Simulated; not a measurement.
# PrOs2Si2, PBE: a self-consistent calculation at fixed positions

Program: an electronic-structure code (development build), plane waves with its own PAW datasets. The cell is a known structure type with other elements put in, then strained and with its atoms displaced. It was generated, and needn't be a real material.

## Input

Lengths are in Å, energies in eV and positions fractional. Keys for the starting density, mixing and convergence are left out.

```yaml
crystal:
  lattice:
    - [-0.138381, 4.093146, 0.052833]
    - [4.140407, -0.138381, 0.045069]
    - [1.948357, 1.915656, -5.034831]
  atoms:
    - { symbol: Pr, position: [0.99804, 0.98965, 0.997669] }
    - { symbol: Os, position: [0.740613, 0.238752, 0.499184] }
    - { symbol: Os, position: [0.253139, 0.761814, 0.496443] }
    - { symbol: Si, position: [0.386088, 0.36434, 0.237671] }
    - { symbol: Si, position: [0.619443, 0.629259, 0.743379] }
kpoints:
  mp_grid: { grid: [5, 5, 4], shift: [0.0, 0.5, 0.5] }
magnetization:
  spin_polarized: false
scf:
  occupations: { method: fermi_dirac }
  lower_state_search: "off"
hamiltonian:
  pseudopotentials: { kind: paw }
  xc: pbe
basis:
  ecutwfc: 420
```

## Result

- Free energy: -30977.9986 eV per cell, -6195.5997 eV per atom (its zero depends on the PAW datasets)
- Energy extrapolated to zero smearing: -30977.8035 eV per cell
- Valence electrons: 53
- k-points at the start of the run: 50
- Spin: not polarised

Electrons near each atom are the smooth valence density's integral over a sphere (radii in Å: Pr 1.40, Os 1.40, Si 1.40). The spheres may overlap, only waves up to 11 Å⁻¹ are summed, and the values aren't ionic charges.

| Atom | Electrons |
|---|---|
| Pr 1 | 10.44 |
| Os 2 | 15.08 |
| Os 3 | 15.08 |
| Si 4 | 3.97 |
| Si 5 | 4.08 |

Long-wave Fourier components of the smooth valence density, as the integral over the cell of the density times exp(-iG·r), in electrons:

| h k l | d, Å | Re | Im |
|---|---|---|---|
| 0 0 1 | 5.082 | -16.6 | -0.21 |
| 0 1 0 | 3.859 | 6.67 | 0.44 |
| 1 0 0 | 3.825 | 3.86 | 0.12 |
| 0 1 1 | 3.799 | 3.25 | 0.36 |
| 1 0 1 | 3.757 | 5.61 | 0.12 |
| 1 -1 0 | 3.009 | -10.5 | -0.79 |
| 1 1 1 | 2.812 | -10.1 | 0.05 |
| 0 1 -1 | 2.649 | 4.33 | 0.21 |
| 1 0 -1 | 2.642 | 6.24 | -0.08 |
| 1 -1 -1 | 2.592 | 19.8 | -0.18 |
| 0 1 2 | 2.591 | 6.06 | 0.56 |
| 1 -1 1 | 2.586 | 19.4 | 0.38 |
| 1 0 2 | 2.575 | 4.88 | 0.26 |
| 0 0 2 | 2.541 | 17.7 | 0.37 |

This state isn't known to be the ground state. Spin polarisation was switched off, and a magnetic state may lie much lower.
